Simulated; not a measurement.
# Sn3Rh3Er3, r2SCAN: a self-consistent calculation at fixed positions

Program: an electronic-structure code (development build), plane waves with its own PAW datasets. The cell is strained, with displaced atoms. It was generated, and needn't be a real material.

## Input

Lengths are in Å, energies in eV and positions fractional. Keys for the starting density, mixing and convergence are left out.

```yaml
crystal:
  lattice:
    - [7.216509, -0.065768, -0.026538]
    - [-3.665212, 6.527311, 0.04634]
    - [-0.013111, 0.018866, 3.643554]
  atoms:
    - { symbol: Sn, position: [0.265853, 0.994234, 0.521876] }
    - { symbol: Sn, position: [0.73777, 0.73245, 0.494119] }
    - { symbol: Sn, position: [0.000191, 0.266617, 0.520426] }
    - { symbol: Rh, position: [0.665871, 0.318823, 0.491208] }
    - { symbol: Rh, position: [0.353413, 0.686305, 0.529825] }
    - { symbol: Er, position: [0.57224, 0.001301, 0.016912] }
    - { symbol: Er, position: [0.398758, 0.404075, 0.013495] }
    - { symbol: Er, position: [0.999288, 0.590397, 0.994621] }
    - { symbol: Rh, position: [0.990378, 0.984824, 0.985702] }
kpoints:
  mp_grid: { grid: [3, 3, 5], shift: [0.0, 0.5, 0.0] }
magnetization:
  spin_polarized: false
scf:
  occupations: { method: fermi_dirac }
  lower_state_search: standard
hamiltonian:
  pseudopotentials: { kind: paw }
  xc: r2scan
basis:
  ecutwfc: 500
```

## Result

- Free energy: -73658.3159 eV per cell, -8184.2573 eV per atom (its zero depends on the PAW datasets)
- Energy extrapolated to zero smearing: -73657.7613 eV per cell
- Valence electrons: 159
- k-points at the start of the run: 23
- Spin: not polarised

Electrons near each atom are the smooth valence density's integral over a sphere (radii in Å: Sn 1.40, Rh 1.40, Er 1.40). The spheres may overlap, only waves up to 11 Å⁻¹ are summed, and the values aren't ionic charges.

| Atom | Electrons |
|---|---|
| Sn 1 | 12.61 |
| Sn 2 | 12.56 |
| Sn 3 | 12.51 |
| Rh 4 | 16.51 |
| Rh 5 | 16.53 |
| Er 6 | 20.25 |
| Er 7 | 20.12 |
| Er 8 | 20.14 |
| Rh 9 | 16.57 |

Long-wave Fourier components of the smooth valence density, as its integral over the cell times exp(-iG·r), in electrons:

| h k l | d, Å | Re | Im |
|---|---|---|---|
| 0 1 0 | 6.493 | -0.71 | 1.36 |
| 1 -1 0 | 6.356 | -6.49 | -1.68 |
| 1 0 0 | 6.260 | -5.54 | -1.00 |
| 1 -2 0 | 3.742 | 2.96 | 7.41 |
| 1 1 0 | 3.683 | 2.68 | 10.7 |
| 0 0 1 | 3.643 | 8.06 | 2.38 |
| 2 -1 0 | 3.608 | 10.2 | -12.9 |
| 0 2 0 | 3.247 | 14.6 | 3.40 |
| 0 1 1 | 3.191 | 1.34 | 0.81 |
| 2 -2 0 | 3.178 | 24.3 | 3.05 |
| 1 -1 -1 | 3.176 | 6.81 | -1.24 |
| 0 1 -1 | 3.164 | 5.81 | -0.38 |
| 1 0 -1 | 3.151 | 2.61 | -6.60 |
| 1 0 1 | 3.147 | 9.73 | 1.44 |

This state isn't known to be the ground state.
